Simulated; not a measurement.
# VSe6NaAs2, r2SCAN0: a self-consistent calculation at fixed positions

Program: an electronic-structure code (development build), plane waves with its own PAW datasets. The cell is a known structure type with other elements put in, at an estimated volume. It was generated, and needn't be a real material.

## Input

Lengths are in Å, energies in eV and positions fractional. Keys for the starting density, mixing and convergence are left out.

```yaml
crystal:
  lattice:
    - [6.513864, 0.0, 0.0]
    - [3.256932, -5.661192, 0.0]
    - [2.075757, 0.0, -6.866584]
  atoms:
    - { symbol: V, position: [0.327, 0.346, 0.0] }
    - { symbol: Se, position: [0.3872, 0.6594, 0.7402] }
    - { symbol: Se, position: [0.9534, 0.6594, 0.2598] }
    - { symbol: Na, position: [0.668, 0.664, 0.0] }
    - { symbol: Se, position: [0.7231, 0.0476, 0.7484] }
    - { symbol: Se, position: [0.2293, 0.0476, 0.2516] }
    - { symbol: As, position: [0.0511, 0.0, 0.8354] }
    - { symbol: As, position: [0.9489, 0.0, 0.1646] }
    - { symbol: Se, position: [0.5641, 0.3214, 0.2547] }
    - { symbol: Se, position: [0.1145, 0.3214, 0.7453] }
kpoints:
  mp_grid: { grid: [2, 2, 2], shift: [0, 0, 0] }
magnetization:
  spin_polarized: false
scf:
  occupations: { method: fermi_dirac }
hamiltonian:
  pseudopotentials: { kind: paw }
  xc: r2scan0
basis:
  ecutwfc: 500
```

## Result

The hybrid ran on the mesh above. Its free energy and density were then corrected to a 4×3×3 mesh, by adding the change that an r2SCAN run showed between the two meshes.

- Free energy: -46998.7465 eV per cell, -4699.8747 eV per atom (its zero depends on the PAW datasets)
- Valence electrons: 148
- k-points at the start of the run: 6
- Spin: not polarised

Electrons near each atom are the smooth valence density's integral over a sphere (radii in Å: V 1.40, Se 1.40, Na 1.40, As 1.40). The spheres may overlap, only waves up to 11 Å⁻¹ are summed, and the values aren't ionic charges.

| Atom | Electrons |
|---|---|
| V 1 | 11.80 |
| Se 2 | 15.13 |
| Se 3 | 15.13 |
| Na 4 | 8.30 |
| Se 5 | 15.09 |
| Se 6 | 15.09 |
| As 7 | 14.61 |
| As 8 | 14.61 |
| Se 9 | 15.05 |
| Se 10 | 15.05 |

Long-wave Fourier components of the smooth valence density, as its integral over the cell times exp(-iG·r), in electrons:

| h k l | d, Å | Re | Im |
|---|---|---|---|
| 0 0 1 | 6.867 | 30.8 | 0.00 |
| 0 1 0 | 5.661 | 15.1 | -12.3 |
| 1 0 0 | 5.462 | 15.3 | -11.7 |
| 1 1 0 | 5.462 | 15.3 | 11.7 |
| 1 0 1 | 4.926 | 10.2 | -6.79 |
| 1 1 1 | 4.926 | 10.2 | 6.79 |
| 0 1 1 | 4.368 | 3.60 | -2.45 |
| 0 1 -1 | 4.368 | 3.60 | -2.45 |
| 1 0 -1 | 3.828 | -3.39 | 2.38 |
| 1 1 -1 | 3.828 | -3.39 | -2.38 |
| 0 0 2 | 3.433 | -64.3 | 0.00 |
| 1 0 2 | 3.309 | -12.6 | 6.87 |
| 1 1 2 | 3.309 | -12.6 | -6.87 |
| 1 2 0 | 3.229 | 33.6 | -0.58 |

This state isn't known to be the ground state.
